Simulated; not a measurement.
# Co2P2Se2, B3LYP5: a self-consistent calculation at fixed positions

Program: an electronic-structure code (development build), plane waves with its own PAW datasets. The cell is a known structure type with other elements put in, at an estimated volume. It was generated, and needn't be a real material.

## Input

Lengths are in Å, energies in eV and positions fractional. Keys for the starting density, mixing and convergence are left out.

```yaml
crystal:
  lattice:
    - [0.0, 0.0, 4.668339]
    - [3.352373, 0.0, 0.0]
    - [1.676187, 5.96978, -2.33417]
  atoms:
    - { symbol: Co, position: [0.6188, 0.8812, 0.2376], spin: 3.0 }
    - { symbol: Co, position: [0.3812, 0.1188, 0.7624], spin: -3.0 }
    - { symbol: P, position: [0.221, 0.5, 0.0] }
    - { symbol: P, position: [0.779, 0.5, 0.0] }
    - { symbol: Se, position: [0.211, 0.789, 0.422] }
    - { symbol: Se, position: [0.789, 0.211, 0.578] }
kpoints:
  mp_grid: { grid: [4, 6, 3], shift: [0, 0, 0] }
magnetization:
  spin_polarized: true
scf:
  occupations: { method: gaussian, width: 0.1883 }
hamiltonian:
  pseudopotentials: { kind: paw }
  xc: b3lyp5
basis:
  ecutwfc: 420
```

## Result

- Free energy: -22723.2086 eV per cell, -3787.2014 eV per atom (its zero depends on the PAW datasets)
- Energy extrapolated to zero smearing: -22723.2049 eV per cell
- Valence electrons: 76
- k-points at the start of the run: 38
- Spin: collinear
- Total spin moment of the cell: about 0.0 μB

Electrons near each atom are the smooth valence density's integral over a sphere (radii in Å: Co 1.39, P 1.39, Se 1.40). The spheres may overlap, only waves up to 11 Å⁻¹ are summed, and the values aren't ionic charges. The spin moments are the program's own, from other spheres that don't overlap.

| Atom | Electrons | Spin moment, μB |
|---|---|---|
| Co 1 | 16.57 | 1.97 |
| Co 2 | 16.57 | -1.97 |
| P 3 | 4.82 | 0.00 |
| P 4 | 4.82 | 0.00 |
| Se 5 | 15.03 | 0.11 |
| Se 6 | 15.03 | -0.11 |

Long-wave Fourier components of the smooth valence density, as its integral over the cell times exp(-iG·r), in electrons:

| h k l | d, Å | Re | Im |
|---|---|---|---|
| 0 0 1 | 5.970 | -15.1 | 0.00 |
| 1 0 0 | 4.348 | -13.9 | 0.00 |
| 1 0 -1 | 4.348 | -13.9 | 0.00 |
| 0 1 0 | 3.228 | 20.5 | 0.00 |
| 0 1 1 | 3.228 | 20.5 | 0.00 |
| 1 0 1 | 3.029 | 1.63 | 0.00 |
| 1 0 -2 | 3.029 | 1.63 | 0.00 |
| 0 0 2 | 2.985 | -9.31 | 0.00 |
| 1 1 0 | 2.723 | -4.02 | 0.00 |
| 1 -1 -1 | 2.723 | -4.02 | 0.00 |
| 0 1 2 | 2.564 | -29.6 | 0.00 |
| 0 1 -1 | 2.564 | -29.6 | 0.00 |
| 1 -1 0 | 2.478 | -18.8 | 0.00 |
| 1 1 1 | 2.478 | -18.9 | 0.00 |

This state isn't known to be the ground state.
